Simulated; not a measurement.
# Cs2Cr2Cl6, r2SCAN: a self-consistent calculation at fixed positions

Program: an electronic-structure code (development build), plane waves with its own PAW datasets. The cell matches entry 1524914 of the Crystallography Open Database, at 0.993 times its volume per atom.

## Input

Lengths are in Å, energies in eV and positions fractional. Keys for the starting density, mixing and convergence are left out.

```yaml
crystal:
  lattice:
    - [3.619841, 6.269748, 0.0]
    - [-3.619841, 6.269748, 0.0]
    - [0.0, 0.0, 6.210003]
  atoms:
    - { symbol: Cs, position: [0.3333, 0.3334, 0.75] }
    - { symbol: Cs, position: [0.6666, 0.6667, 0.25] }
    - { symbol: Cr, position: [0.0, 0.0, 0.0014] }
    - { symbol: Cr, position: [0.0, 0.0, 0.5014] }
    - { symbol: Cl, position: [0.1572, 0.6856, 0.2772] }
    - { symbol: Cl, position: [0.3144, 0.8428, 0.7772] }
    - { symbol: Cl, position: [0.1572, 0.1572, 0.2772] }
    - { symbol: Cl, position: [0.8428, 0.3144, 0.7772] }
    - { symbol: Cl, position: [0.6856, 0.1572, 0.2772] }
    - { symbol: Cl, position: [0.8428, 0.8428, 0.7772] }
kpoints:
  mp_grid: { grid: [3, 3, 3], shift: [0.0, 0.0, 0.0] }
magnetization:
  spin_polarized: false
scf:
  occupations: { method: fermi_dirac }
  lower_state_search: "off"
hamiltonian:
  pseudopotentials: { kind: paw }
  xc: r2scan
basis:
  ecutwfc: 500
```

## Result

- Free energy: -24651.5229 eV per cell, -2465.1523 eV per atom (its zero depends on the PAW datasets)
- Energy extrapolated to zero smearing: -24651.2928 eV per cell
- Valence electrons: 88
- k-points at the start of the run: 10
- Spin: not polarised

Electrons near each atom are the smooth valence density's integral over a sphere (radii in Å: Cs 1.40, Cr 1.40, Cl 1.28). The spheres may overlap, only waves up to 11 Å⁻¹ are summed, and the values aren't ionic charges.

| Atom | Electrons |
|---|---|
| Cs 1 | 6.68 |
| Cs 2 | 6.68 |
| Cr 3 | 13.06 |
| Cr 4 | 13.06 |
| Cl 5 | 6.25 |
| Cl 6 | 6.25 |
| Cl 7 | 6.25 |
| Cl 8 | 6.25 |
| Cl 9 | 6.25 |
| Cl 10 | 6.25 |

Long-wave Fourier components of the smooth valence density, as its integral over the cell times exp(-iG·r), in electrons:

| h k l | d, Å | Re | Im |
|---|---|---|---|
| 0 1 0 | 6.270 | 26.8 | 0.00 |
| 1 0 0 | 6.270 | 26.8 | 0.00 |
| 1 1 0 | 6.270 | 26.8 | 0.00 |
| 0 1 1 | 4.412 | 1.36 | 1.33 |
| 0 1 -1 | 4.412 | -1.36 | 1.33 |
| 1 0 1 | 4.412 | 1.36 | 1.33 |
| 1 0 -1 | 4.412 | -1.36 | 1.33 |
| 1 1 1 | 4.412 | -1.36 | -1.33 |
| 1 1 -1 | 4.412 | 1.36 | -1.33 |
| 1 -1 0 | 3.620 | 20.3 | 0.01 |
| 1 2 0 | 3.620 | 20.3 | 0.00 |
| 2 1 0 | 3.620 | 20.3 | 0.00 |
| 0 2 0 | 3.135 | 4.89 | 0.00 |
| 2 0 0 | 3.135 | 4.89 | 0.00 |

This state isn't known to be the ground state.
